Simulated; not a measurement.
# Ru4Se8, a composed functional: a self-consistent calculation at fixed positions

Program: an electronic-structure code (development build), plane waves with its own PAW datasets. The cell is a known structure type with other elements put in, then strained and with its atoms displaced. It was generated, and needn't be a real material.

## Input

Lengths are in Å, energies in eV and positions fractional. Keys for the starting density, mixing and convergence are left out.

```yaml
crystal:
  lattice:
    - [5.868034, 0.002365, -0.00414]
    - [0.002365, 5.971312, -0.027772]
    - [-0.00414, -0.027772, 5.990066]
  atoms:
    - { symbol: Ru, position: [0.981541, 0.962021, 0.985654] }
    - { symbol: Ru, position: [0.513473, 0.026347, 0.49217] }
    - { symbol: Ru, position: [0.481473, 0.509807, 0.021005] }
    - { symbol: Ru, position: [0.992973, 0.514628, 0.46438] }
    - { symbol: Se, position: [0.348964, 0.38035, 0.349228] }
    - { symbol: Se, position: [0.071411, 0.640965, 0.895171] }
    - { symbol: Se, position: [0.841199, 0.128821, 0.639612] }
    - { symbol: Se, position: [0.617312, 0.868692, 0.106323] }
    - { symbol: Se, position: [0.600189, 0.600322, 0.610135] }
    - { symbol: Se, position: [0.859562, 0.415866, 0.113106] }
    - { symbol: Se, position: [0.087796, 0.894857, 0.41594] }
    - { symbol: Se, position: [0.398487, 0.084623, 0.885303] }
kpoints:
  mp_grid: { grid: [3, 3, 3], shift: [0.5, 0.5, 0.0] }
magnetization:
  spin_polarized: false
scf:
  occupations: { method: fermi_dirac, width: 0.0207 }
  lower_state_search: "off"
hamiltonian:
  pseudopotentials: { kind: paw }
  xc: { exchange: { pbe: 0.27, b88: 0.73 }, correlation: lyp }
basis:
  ecutwfc: 420
```

## Result

- Free energy: -67367.1904 eV per cell, -5613.9325 eV per atom (its zero depends on the PAW datasets)
- Energy extrapolated to zero smearing: -67367.1904 eV per cell
- Valence electrons: 192
- k-points at the start of the run: 14
- Spin: not polarised

Electrons near each atom are the smooth valence density's integral over a sphere (radii in Å: Ru 1.40, Se 1.40). The spheres may overlap, only waves up to 11 Å⁻¹ are summed, and the values aren't ionic charges.

| Atom | Electrons |
|---|---|
| Ru 1 | 15.73 |
| Ru 2 | 15.47 |
| Ru 3 | 15.55 |
| Ru 4 | 15.51 |
| Se 5 | 15.51 |
| Se 6 | 15.81 |
| Se 7 | 15.49 |
| Se 8 | 15.56 |
| Se 9 | 15.16 |
| Se 10 | 15.53 |
| Se 11 | 15.24 |
| Se 12 | 15.30 |

Long-wave Fourier components of the smooth valence density, as its integral over the cell times exp(-iG·r), in electrons:

| h k l | d, Å | Re | Im |
|---|---|---|---|
| 0 0 1 | 5.990 | 3.38 | -3.08 |
| 0 1 0 | 5.971 | -0.75 | 7.38 |
| 1 0 0 | 5.868 | -0.02 | 8.97 |
| 0 1 -1 | 4.249 | -0.06 | -3.27 |
| 0 1 1 | 4.209 | -2.12 | 20.1 |
| 1 0 -1 | 4.195 | 3.79 | 1.08 |
| 1 0 1 | 4.189 | -5.92 | 2.43 |
| 1 1 0 | 4.187 | -3.28 | 10.2 |
| 1 -1 0 | 4.184 | -1.99 | -7.89 |
| 1 1 -1 | 3.444 | -0.10 | -8.94 |
| 1 -1 1 | 3.439 | 7.04 | -8.03 |
| 1 -1 -1 | 3.421 | 2.34 | 3.56 |
| 1 1 1 | 3.420 | 2.17 | 6.86 |
| 0 0 2 | 2.995 | 47.5 | 2.74 |

This state isn't known to be the ground state.
